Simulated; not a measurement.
# Ge4Te4, PBE: a self-consistent calculation at fixed positions

Program: an electronic-structure code (development build), plane waves with its own PAW datasets. The cell is strained, with displaced atoms. It was generated, and needn't be a real material.

## Input

Lengths are in Å, energies in eV and positions fractional. Keys for the starting density, mixing and convergence are left out.

```yaml
crystal:
  lattice:
    - [-2.912072, 2.925218, 5.815822]
    - [2.956104, -2.934375, 5.842417]
    - [2.956605, 2.952313, 0.008719]
  atoms:
    - { symbol: Ge, position: [0.966997, 0.010561, 0.018505] }
    - { symbol: Ge, position: [0.01964, 0.513157, 0.453623] }
    - { symbol: Ge, position: [0.524968, 0.988895, 0.475132] }
    - { symbol: Ge, position: [0.466643, 0.52521, 0.972995] }
    - { symbol: Te, position: [0.249242, 0.258511, 0.98365] }
    - { symbol: Te, position: [0.287005, 0.717406, 0.520868] }
    - { symbol: Te, position: [0.767612, 0.218252, 0.492833] }
    - { symbol: Te, position: [0.751658, 0.725448, 0.000871] }
kpoints:
  mp_grid: { grid: [3, 3, 4], shift: [0.5, 0.0, 0.0] }
magnetization:
  spin_polarized: false
scf:
  occupations: { method: fermi_dirac }
  lower_state_search: "off"
hamiltonian:
  pseudopotentials: { kind: paw }
  xc: pbe
basis:
  ecutwfc: 420
```

## Result

- Free energy: -45099.3600 eV per cell, -5637.4200 eV per atom (its zero depends on the PAW datasets)
- Energy extrapolated to zero smearing: -45099.3537 eV per cell
- Valence electrons: 120
- k-points at the start of the run: 19
- Spin: not polarised

Electrons near each atom are the smooth valence density's integral over a sphere (radii in Å: Ge 1.40, Te 1.40). The spheres may overlap, only waves up to 11 Å⁻¹ are summed, and the values aren't ionic charges.

| Atom | Electrons |
|---|---|
| Ge 1 | 12.73 |
| Ge 2 | 12.72 |
| Ge 3 | 12.68 |
| Ge 4 | 12.94 |
| Te 5 | 14.12 |
| Te 6 | 14.23 |
| Te 7 | 14.16 |
| Te 8 | 14.12 |

Long-wave Fourier components of the smooth valence density, as the integral over the cell of the density times exp(-iG·r), in electrons:

| h k l | d, Å | Re | Im |
|---|---|---|---|
| 0 1 0 | 6.778 | -2.86 | 2.90 |
| 1 0 0 | 6.737 | -1.42 | 0.67 |
| 1 1 0 | 5.829 | 0.26 | 5.50 |
| 0 0 1 | 4.178 | 0.46 | -2.20 |
| 1 -1 0 | 4.146 | 0.70 | 17.3 |
| 0 1 1 | 3.562 | -3.02 | -2.58 |
| 1 0 1 | 3.553 | 5.25 | -5.25 |
| 0 1 -1 | 3.551 | -1.63 | 1.42 |
| 1 0 -1 | 3.549 | -1.75 | 3.98 |
| 1 2 0 | 3.527 | 4.95 | -0.20 |
| 2 1 0 | 3.510 | -0.68 | 2.15 |
| 1 1 1 | 3.403 | -0.40 | 2.36 |
| 1 1 -1 | 3.389 | -2.02 | -7.43 |
| 0 2 0 | 3.389 | 1.00 | -15.0 |

This state isn't known to be the ground state.
